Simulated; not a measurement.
# SnNbRh, PBE: a self-consistent calculation at fixed positions

Program: an electronic-structure code (development build), plane waves with its own PAW datasets. The cell matches entry 1523921 of the Crystallography Open Database, at 0.999 times its volume per atom.

## Input

Lengths are in Å, energies in eV and positions fractional. Keys for the starting density, mixing and convergence are left out.

```yaml
crystal:
  lattice:
    - [0.0, 3.064931, 3.064931]
    - [3.064931, 0.0, 3.064931]
    - [3.064931, 3.064931, 0.0]
  atoms:
    - { symbol: Sn, position: [0.25, 0.25, 0.25] }
    - { symbol: Nb, position: [0.0, 0.0, 0.0] }
    - { symbol: Rh, position: [0.5, 0.5, 0.5] }
kpoints:
  mp_grid: { grid: [5, 5, 5], shift: [0.0, 0.0, 0.0] }
magnetization:
  spin_polarized: false
scf:
  occupations: { method: fermi_dirac }
  lower_state_search: "off"
hamiltonian:
  pseudopotentials: { kind: paw }
  xc: pbe
basis:
  ecutwfc: 420
```

## Result

- Free energy: -16978.2133 eV per cell, -5659.4044 eV per atom (its zero depends on the PAW datasets)
- Energy extrapolated to zero smearing: -16978.1549 eV per cell
- Valence electrons: 44
- k-points at the start of the run: 10
- Spin: not polarised

Electrons near each atom are the smooth valence density's integral over a sphere (radii in Å: Sn 1.40, Nb 1.40, Rh 1.40). The spheres may overlap, only waves up to 11 Å⁻¹ are summed, and the values aren't ionic charges.

| Atom | Electrons |
|---|---|
| Sn 1 | 12.89 |
| Nb 2 | 11.34 |
| Rh 3 | 16.34 |

Long-wave Fourier components of the smooth valence density, as its integral over the cell times exp(-iG·r), in electrons:

| h k l | d, Å | Re | Im |
|---|---|---|---|
| 0 1 0 | 3.539 | -4.19 | -9.26 |
| 1 0 0 | 3.539 | -4.19 | -9.26 |
| 1 1 1 | 3.539 | -4.19 | 9.26 |
| 0 0 1 | 3.539 | -4.19 | -9.26 |
| 0 1 1 | 3.065 | 9.44 | 0.00 |
| 1 0 1 | 3.065 | 9.44 | 0.00 |
| 1 1 0 | 3.065 | 9.44 | 0.00 |
| 1 2 1 | 2.167 | 17.6 | 0.00 |
| 2 1 1 | 2.167 | 17.6 | 0.00 |
| 0 1 -1 | 2.167 | 17.6 | 0.00 |
| 1 0 -1 | 2.167 | 17.6 | 0.00 |
| 1 1 2 | 2.167 | 17.6 | 0.00 |
| 1 -1 0 | 2.167 | 17.6 | 0.00 |
| 0 1 2 | 1.848 | -2.63 | 4.57 |

This state isn't known to be the ground state.
